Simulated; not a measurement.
# S8Ga2Sc3Sr, PBEsol: a self-consistent calculation at fixed positions

Program: an electronic-structure code (development build), plane waves with its own PAW datasets. The cell is a slab in vacuum. It was generated, and needn't be a real material.

## Input

Lengths are in Å, energies in eV and positions fractional. Keys for the starting density, mixing and convergence are left out.

```yaml
crystal:
  lattice:
    - [6.304529, 0.0, 0.0]
    - [-0.268513, 13.272217, 0.0]
    - [0.0, 0.0, 19.58284693]
  atoms:
    - { symbol: S, position: [0.749939, 0.705267, 0.54403209] }
    - { symbol: S, position: [0.227265, 0.033387, 0.56594667] }
    - { symbol: S, position: [0.18837, 0.31224, 0.44349471] }
    - { symbol: S, position: [0.25806, 0.538271, 0.54184434] }
    - { symbol: S, position: [0.185244, 0.811384, 0.46309276] }
    - { symbol: S, position: [0.741586, 0.453462, 0.44749535] }
    - { symbol: S, position: [0.766052, 0.216221, 0.55598684] }
    - { symbol: S, position: [0.750412, 0.967795, 0.45742754] }
    - { symbol: Ga, position: [0.373374, 0.727128, 0.557644] }
    - { symbol: Ga, position: [0.603462, 0.040519, 0.55354897] }
    - { symbol: Sc, position: [0.955979, 0.13652, 0.43405333] }
    - { symbol: Sc, position: [0.985444, 0.629428, 0.44442307] }
    - { symbol: Sc, position: [0.030053, 0.886661, 0.5624375] }
    - { symbol: Sr, position: [0.471279, 0.37213, 0.54695066] }
kpoints:
  mp_grid: { grid: [3, 2, 1], shift: [0.0, 0.0, 0.0] }
magnetization:
  spin_polarized: false
scf:
  occupations: { method: fermi_dirac }
  lower_state_search: "off"
hamiltonian:
  pseudopotentials: { kind: paw }
  xc: pbesol
efield:
  axis: 3
  dipole_correction: true
basis:
  ecutwfc: 420
```

## Result

- Free energy: -24398.5393 eV per cell, -1742.7528 eV per atom (its zero depends on the PAW datasets)
- Energy extrapolated to zero smearing: -24398.3647 eV per cell
- Valence electrons: 117
- k-points at the start of the run: 4
- Spin: not polarised

Electrons near each atom are the smooth valence density's integral over a sphere (radii in Å: S 1.32, Ga 1.40, Sc 1.40, Sr 1.40). The spheres may overlap, only waves up to 11 Å⁻¹ are summed, and the values aren't ionic charges.

| Atom | Electrons |
|---|---|
| S 1 | 5.18 |
| S 2 | 5.31 |
| S 3 | 5.07 |
| S 4 | 5.18 |
| S 5 | 5.29 |
| S 6 | 5.05 |
| S 7 | 5.14 |
| S 8 | 5.23 |
| Ga 9 | 11.80 |
| Ga 10 | 11.89 |
| Sc 11 | 9.20 |
| Sc 12 | 9.23 |
| Sc 13 | 9.58 |
| Sr 14 | 8.13 |

Long-wave Fourier components of the smooth valence density, as its integral over the cell times exp(-iG·r), in electrons:

| h k l | d, Å | Re | Im |
|---|---|---|---|
| 0 0 1 | 19.583 | -108 | 8.44 |
| 0 1 0 | 13.272 | 11.0 | 8.67 |
| 0 1 1 | 10.987 | -14.8 | -2.77 |
| 0 1 -1 | 10.987 | -4.89 | -14.0 |
| 0 0 2 | 9.791 | 85.0 | -15.2 |
| 0 1 2 | 7.879 | 15.3 | -2.29 |
| 0 1 -2 | 7.879 | -2.05 | 17.5 |
| 0 2 0 | 6.636 | 0.09 | -7.27 |
| 0 0 3 | 6.528 | -52.8 | 19.3 |
| 1 0 0 | 6.303 | 6.32 | -0.35 |
| 0 2 1 | 6.285 | -2.49 | 6.79 |
| 0 2 -1 | 6.285 | 2.29 | 6.33 |
| 1 0 1 | 6.000 | -2.02 | -11.4 |
| 1 0 -1 | 6.000 | -8.87 | 11.8 |

This state isn't known to be the ground state.
